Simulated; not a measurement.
# O4CaGeLi2, PBE with spin-orbit coupling: a self-consistent calculation at fixed positions

Program: an electronic-structure code (development build), plane waves with its own PAW datasets. The cell is strained, with displaced atoms. It was generated, and needn't be a real material.

## Input

Lengths are in Å, energies in eV and positions fractional. Keys for the starting density, mixing and convergence are left out.

```yaml
crystal:
  lattice:
    - [-2.556119, 2.555376, 3.276959]
    - [2.555903, -2.555835, 3.277149]
    - [2.555857, 2.555574, -3.277317]
  atoms:
    - { symbol: O, position: [0.348461, 0.342687, 0.390872] }
    - { symbol: O, position: [0.663485, 0.052893, 0.006333] }
    - { symbol: O, position: [0.947145, 0.948507, 0.599231] }
    - { symbol: O, position: [0.043528, 0.653036, 0.002945] }
    - { symbol: Ca, position: [0.486685, 0.501266, 0.005983] }
    - { symbol: Ge, position: [0.993547, 0.998383, 0.991328] }
    - { symbol: Li, position: [0.740952, 0.249886, 0.490672] }
    - { symbol: Li, position: [0.254119, 0.755933, 0.513999] }
kpoints:
  mp_grid: { grid: [5, 5, 5], shift: [0.0, 0.0, 0.0] }
magnetization:
  noncollinear: true
  spin_orbit: true
scf:
  occupations: { method: fermi_dirac }
hamiltonian:
  pseudopotentials: { kind: paw_fr }
  xc: pbe
basis:
  ecutwfc: 420
```

## Result

- Free energy: -8798.8910 eV per cell, -1099.8614 eV per atom (its zero depends on the PAW datasets)
- Energy extrapolated to zero smearing: -8798.8910 eV per cell
- Valence electrons: 54
- k-points at the start of the run: 63
- Spin: spinor wavefunctions, with every site's spin moment under 0.01 μB

Electrons near each atom are the smooth valence density's integral over a sphere (radii in Å: O 0.95, Ca 1.40, Ge 1.40, Li 1.40). The spheres may overlap, only waves up to 11 Å⁻¹ are summed, and the values aren't ionic charges.

| Atom | Electrons |
|---|---|
| O 1 | 5.79 |
| O 2 | 5.84 |
| O 3 | 5.81 |
| O 4 | 5.78 |
| Ca 5 | 8.54 |
| Ge 6 | 15.54 |
| Li 7 | 3.86 |
| Li 8 | 3.74 |

Long-wave Fourier components of the smooth valence density, as the integral over the cell of the density times exp(-iG·r), in electrons:

| h k l | d, Å | Re | Im |
|---|---|---|---|
| 1 0 -1 | 4.031 | 8.11 | -0.84 |
| 0 1 -1 | 4.031 | 8.08 | -0.64 |
| 0 1 0 | 4.031 | 8.09 | 0.03 |
| 1 0 0 | 4.030 | 8.06 | 0.37 |
| 1 -1 0 | 3.615 | 15.0 | 0.64 |
| 0 0 1 | 3.614 | 14.8 | -0.17 |
| 1 1 -1 | 3.277 | 6.18 | 0.60 |
| 1 -1 -1 | 2.556 | 4.37 | 0.72 |
| 1 -1 1 | 2.555 | 4.25 | 1.16 |
| 1 1 -2 | 2.428 | 15.9 | 13.4 |
| 0 2 -1 | 2.428 | 16.1 | -13.6 |
| 2 0 -1 | 2.428 | 15.6 | -11.5 |
| 1 1 0 | 2.428 | 16.0 | 14.2 |
| 1 -2 0 | 2.159 | 1.81 | 6.18 |

This state isn't known to be the ground state.
